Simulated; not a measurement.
# H4Cu4O8, PBE +U: a self-consistent calculation at fixed positions

Program: an electronic-structure code (development build), plane waves with its own PAW datasets. The cell is a known structure type with other elements put in, at an estimated volume. It was generated, and needn't be a real material.

## Input

Lengths are in Å, energies in eV and positions fractional. Keys for the starting density, mixing and convergence are left out.

```yaml
crystal:
  lattice:
    - [3.09486375, 0.0, 0.0]
    - [3.09486375, -12.65253058, 0.0]
    - [0.0, 0.0, -3.91409145]
  atoms:
    - { symbol: H, position: [0.0, 0.0, 0.0] }
    - { symbol: H, position: [0.0, 0.5, 0.0] }
    - { symbol: H, position: [0.0, 0.0, 0.5] }
    - { symbol: H, position: [0.0, 0.5, 0.5] }
    - { symbol: Cu, position: [0.325, 0.175, 0.75], spin: 1.0 }
    - { symbol: Cu, position: [0.325, 0.675, 0.75], spin: 1.0 }
    - { symbol: Cu, position: [0.675, 0.325, 0.25], spin: -1.0 }
    - { symbol: Cu, position: [0.675, 0.825, 0.25], spin: -1.0 }
    - { symbol: O, position: [0.706, 0.294, 0.75] }
    - { symbol: O, position: [0.706, 0.794, 0.75] }
    - { symbol: O, position: [0.294, 0.206, 0.25] }
    - { symbol: O, position: [0.294, 0.706, 0.25] }
    - { symbol: O, position: [0.925, 0.075, 0.75] }
    - { symbol: O, position: [0.925, 0.575, 0.75] }
    - { symbol: O, position: [0.075, 0.425, 0.25] }
    - { symbol: O, position: [0.075, 0.925, 0.25] }
kpoints:
  mp_grid: { grid: [6, 2, 5], shift: [0.0, 0.0, 0.0] }
magnetization:
  spin_polarized: true
scf:
  occupations: { method: fermi_dirac }
hamiltonian:
  pseudopotentials: { kind: paw }
  xc: pbe
  hubbard:
    projectors: all-electron-ortho-atomic
    sites: [{ species: Cu, l: d, u_eff: 1.47 }]
total_charge: 1
basis:
  ecutwfc: 420
```

## Result

- Free energy: -31095.1151 eV per cell, -1943.4447 eV per atom (its zero depends on the PAW datasets)
- Energy extrapolated to zero smearing: -31095.0102 eV per cell
- Valence electrons: 127
- k-points at the start of the run: 24
- Spin: collinear
- Total spin moment of the cell: about 0.0 μB

Electrons near each atom are the smooth valence density's integral over a sphere (radii in Å: H 0.66, Cu 1.40, O 0.95). The spheres may overlap, only waves up to 11 Å⁻¹ are summed, and the values aren't ionic charges. The spin moments are the program's own, from other spheres that don't overlap.

| Atom | Electrons | Spin moment, μB |
|---|---|---|
| H 1 | 0.59 | 0.00 |
| H 2 | 0.59 | 0.00 |
| H 3 | 0.59 | 0.00 |
| H 4 | 0.59 | 0.00 |
| Cu 5 | 18.84 | 0.44 |
| Cu 6 | 18.84 | 0.44 |
| Cu 7 | 18.84 | -0.44 |
| Cu 8 | 18.84 | -0.44 |
| O 9 | 5.47 | 0.17 |
| O 10 | 5.47 | 0.17 |
| O 11 | 5.47 | -0.17 |
| O 12 | 5.47 | -0.17 |
| O 13 | 5.59 | 0.10 |
| O 14 | 5.59 | 0.10 |
| O 15 | 5.59 | -0.10 |
| O 16 | 5.59 | -0.10 |

Long-wave Fourier components of the smooth valence density, as its integral over the cell times exp(-iG·r), in electrons:

| h k l | d, Å | Re | Im |
|---|---|---|---|
| 0 2 0 | 6.326 | -43.8 | 0.00 |
| 0 2 1 | 3.329 | 53.8 | 0.00 |
| 0 2 -1 | 3.329 | -53.8 | 0.00 |
| 0 4 0 | 3.163 | -13.6 | 0.00 |
| 1 0 0 | 3.006 | -13.1 | 0.00 |
| 1 2 0 | 3.006 | -13.1 | 0.00 |
| 1 4 0 | 2.495 | 66.9 | 0.00 |
| 1 -2 0 | 2.495 | 66.9 | 0.00 |
| 0 4 1 | 2.460 | -21.8 | 0.00 |
| 0 4 -1 | 2.460 | 21.8 | 0.00 |
| 1 0 1 | 2.384 | 24.9 | 0.00 |
| 1 0 -1 | 2.384 | -24.9 | 0.00 |
| 1 2 1 | 2.384 | -24.9 | 0.00 |
| 1 2 -1 | 2.384 | 24.9 | 0.00 |

This state isn't known to be the ground state.
